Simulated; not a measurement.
# Co2Sb4, r2SCAN: a self-consistent calculation at fixed positions

Program: an electronic-structure code (development build), plane waves with its own PAW datasets. The cell is a known structure type with other elements put in, at an estimated volume. It was generated, and needn't be a real material.

## Input

Lengths are in Å, energies in eV and positions fractional. Keys for the starting density, mixing and convergence are left out.

```yaml
crystal:
  lattice:
    - [5.162819, 0.0, 0.0]
    - [0.0, 6.292948, 0.0]
    - [0.0, 0.0, 3.466779]
  atoms:
    - { symbol: Co, position: [0.0, 0.0, 0.0] }
    - { symbol: Co, position: [0.5, 0.5, 0.5] }
    - { symbol: Sb, position: [0.2189, 0.3593, 0.0] }
    - { symbol: Sb, position: [0.7811, 0.6407, 0.0] }
    - { symbol: Sb, position: [0.7189, 0.1407, 0.5] }
    - { symbol: Sb, position: [0.2811, 0.8593, 0.5] }
kpoints:
  mp_grid: { grid: [4, 3, 5], shift: [0.0, 0.0, 0.0] }
magnetization:
  spin_polarized: false
scf:
  occupations: { method: gaussian, width: 0.0981 }
  lower_state_search: "off"
hamiltonian:
  pseudopotentials: { kind: paw }
  xc: r2scan
basis:
  ecutwfc: 500
```

## Result

- Free energy: -36259.6497 eV per cell, -6043.2749 eV per atom (its zero depends on the PAW datasets)
- Energy extrapolated to zero smearing: -36259.6465 eV per cell
- Valence electrons: 94
- k-points at the start of the run: 18
- Spin: not polarised

Electrons near each atom are the smooth valence density's integral over a sphere (radii in Å: Co 1.39, Sb 1.40). The spheres may overlap, only waves up to 11 Å⁻¹ are summed, and the values aren't ionic charges.

| Atom | Electrons |
|---|---|
| Co 1 | 17.35 |
| Co 2 | 17.35 |
| Sb 3 | 13.31 |
| Sb 4 | 13.31 |
| Sb 5 | 13.31 |
| Sb 6 | 13.31 |

Long-wave Fourier components of the smooth valence density, as its integral over the cell times exp(-iG·r), in electrons:

| h k l | d, Å | Re | Im |
|---|---|---|---|
| 1 1 0 | 3.991 | 23.2 | 0.00 |
| 1 -1 0 | 3.991 | 23.2 | 0.00 |
| 0 2 0 | 3.147 | 18.9 | 0.00 |
| 0 1 1 | 3.037 | 2.84 | 0.00 |
| 0 1 -1 | 3.037 | 2.84 | 0.00 |
| 1 0 1 | 2.878 | 31.6 | 0.00 |
| 1 0 -1 | 2.878 | 31.6 | 0.00 |
| 1 2 0 | 2.687 | 30.9 | 0.00 |
| 1 -2 0 | 2.687 | -30.9 | 0.00 |
| 1 1 1 | 2.617 | -23.8 | 0.00 |
| 1 1 -1 | 2.617 | -23.8 | 0.00 |
| 1 -1 1 | 2.617 | 23.8 | 0.00 |
| 1 -1 -1 | 2.617 | 23.8 | 0.00 |
| 2 0 0 | 2.581 | -5.44 | 0.00 |

This state isn't known to be the ground state.
